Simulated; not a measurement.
# SmNi2Sn2, PBE: a self-consistent calculation at fixed positions

Program: an electronic-structure code (development build), plane waves with its own PAW datasets. The cell is strained, with displaced atoms. It was generated, and needn't be a real material.

## Input

Lengths are in Å, energies in eV and positions fractional. Keys for the starting density, mixing and convergence are left out.

```yaml
crystal:
  lattice:
    - [0.135531, 4.472259, -0.094871]
    - [4.417794, 0.135531, -0.0566]
    - [2.341693, 2.412896, -5.071224]
  atoms:
    - { symbol: Sm, position: [0.95623, 0.981595, 0.031132] }
    - { symbol: Ni, position: [0.716145, 0.211115, 0.476404] }
    - { symbol: Ni, position: [0.24609, 0.78748, 0.468299] }
    - { symbol: Sn, position: [0.370729, 0.37846, 0.273379] }
    - { symbol: Sn, position: [0.64059, 0.676243, 0.736338] }
kpoints:
  mp_grid: { grid: [5, 5, 4], shift: [0.5, 0.5, 0.0] }
magnetization:
  spin_polarized: true
scf:
  occupations: { method: cold, width: 0.1855 }
hamiltonian:
  pseudopotentials: { kind: paw }
  xc: pbe
basis:
  ecutwfc: 420
```

## Result

- Free energy: -31972.9864 eV per cell, -6394.5973 eV per atom (its zero depends on the PAW datasets)
- Energy extrapolated to zero smearing: -31972.9793 eV per cell
- Valence electrons: 80
- k-points at the start of the run: 51
- Spin: collinear
- Total spin moment of the cell: about 5.8 μB

Electrons near each atom are the smooth valence density's integral over a sphere (radii in Å: Sm 1.40, Ni 1.38, Sn 1.40). The spheres may overlap, only waves up to 11 Å⁻¹ are summed, and the values aren't ionic charges. The spin moments are the program's own, from other spheres that don't overlap.

| Atom | Electrons | Spin moment, μB |
|---|---|---|
| Sm 1 | 13.72 | 5.54 |
| Ni 2 | 17.99 | 0.01 |
| Ni 3 | 17.81 | 0.00 |
| Sn 4 | 12.71 | 0.00 |
| Sn 5 | 12.63 | 0.00 |

Long-wave Fourier components of the smooth valence density, as its integral over the cell times exp(-iG·r), in electrons:

| h k l | d, Å | Re | Im |
|---|---|---|---|
| 0 0 1 | 4.991 | -22.3 | -7.95 |
| 1 0 1 | 4.139 | -0.47 | 2.40 |
| 0 1 1 | 4.071 | -9.94 | 0.93 |
| 1 0 0 | 4.012 | -5.63 | 3.12 |
| 0 1 0 | 3.999 | 6.43 | 3.34 |
| 1 1 1 | 3.236 | 0.20 | -10.2 |
| 1 -1 0 | 3.047 | -2.06 | 0.53 |
| 1 1 2 | 2.776 | 30.2 | 11.6 |
| 1 0 2 | 2.723 | 19.0 | -2.59 |
| 0 1 2 | 2.687 | 23.0 | -3.04 |
| 1 1 0 | 2.658 | 28.1 | 6.59 |
| 0 1 -1 | 2.626 | 12.9 | 1.69 |
| 1 0 -1 | 2.616 | 21.5 | 3.16 |
| 1 -1 1 | 2.615 | 28.6 | 6.50 |

This state isn't known to be the ground state. An open f shell has many self-consistent states, and a run often ends in a higher one.
